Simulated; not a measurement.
# F6Rb3Y, PBE: a self-consistent calculation at fixed positions

Program: an electronic-structure code (development build), plane waves with its own PAW datasets. The cell matches entry 1529659 of the Crystallography Open Database, at 0.972 times its volume per atom.

## Input

Lengths are in Å, energies in eV and positions fractional. Keys for the starting density, mixing and convergence are left out.

```yaml
crystal:
  lattice:
    - [0.0, 6.48902, 0.0]
    - [6.48902, 0.0, 0.0]
    - [3.24451, 3.24451, -4.656243]
  atoms:
    - { symbol: F, position: [0.21, 0.21, 0.58] }
    - { symbol: F, position: [0.79, 0.79, 0.42] }
    - { symbol: Rb, position: [0.75, 0.25, 0.5] }
    - { symbol: Rb, position: [0.25, 0.75, 0.5] }
    - { symbol: Rb, position: [0.5, 0.5, 0.0] }
    - { symbol: F, position: [0.0, 0.29, 0.0] }
    - { symbol: F, position: [0.29, 0.0, 0.0] }
    - { symbol: F, position: [0.0, 0.71, 0.0] }
    - { symbol: F, position: [0.71, 0.0, 0.0] }
    - { symbol: "Y", position: [0.0, 0.0, 0.0] }
kpoints:
  mp_grid: { grid: [4, 4, 4], shift: [0.0, 0.0, 0.5] }
magnetization:
  spin_polarized: false
scf:
  occupations: { method: cold, width: 0.0225 }
  lower_state_search: "off"
hamiltonian:
  pseudopotentials: { kind: paw }
  xc: pbe
basis:
  ecutwfc: 420
```

## Result

- Free energy: -18511.9101 eV per cell, -1851.1910 eV per atom (its zero depends on the PAW datasets)
- Energy extrapolated to zero smearing: -18511.9101 eV per cell
- Valence electrons: 80
- k-points at the start of the run: 11
- Spin: not polarised

Electrons near each atom are the smooth valence density's integral over a sphere (radii in Å: F 0.96, Rb 1.40, Y 1.40). The spheres may overlap, only waves up to 11 Å⁻¹ are summed, and the values aren't ionic charges.

| Atom | Electrons |
|---|---|
| F 1 | 6.78 |
| F 2 | 6.78 |
| Rb 3 | 7.49 |
| Rb 4 | 7.49 |
| Rb 5 | 7.45 |
| F 6 | 6.83 |
| F 7 | 6.83 |
| F 8 | 6.83 |
| F 9 | 6.83 |
| Y 10 | 10.86 |

Long-wave Fourier components of the smooth valence density, as its integral over the cell times exp(-iG·r), in electrons:

| h k l | d, Å | Re | Im |
|---|---|---|---|
| 0 1 0 | 5.324 | 14.9 | 0.00 |
| 0 1 1 | 5.324 | 14.9 | 0.00 |
| 1 0 0 | 5.324 | 14.9 | 0.00 |
| 1 0 1 | 5.324 | 14.9 | 0.00 |
| 0 0 1 | 4.656 | 16.1 | 0.00 |
| 1 1 1 | 4.588 | 7.87 | 0.00 |
| 1 -1 0 | 4.588 | 7.87 | 0.00 |
| 1 1 0 | 3.268 | 3.77 | 0.00 |
| 1 -1 1 | 3.268 | 3.77 | 0.00 |
| 1 -1 -1 | 3.268 | 3.77 | 0.00 |
| 1 1 2 | 3.268 | 3.77 | 0.00 |
| 0 2 1 | 3.244 | 32.8 | 0.00 |
| 2 0 1 | 3.244 | 32.8 | 0.00 |
| 0 1 2 | 2.800 | 1.95 | 0.00 |

This state isn't known to be the ground state.
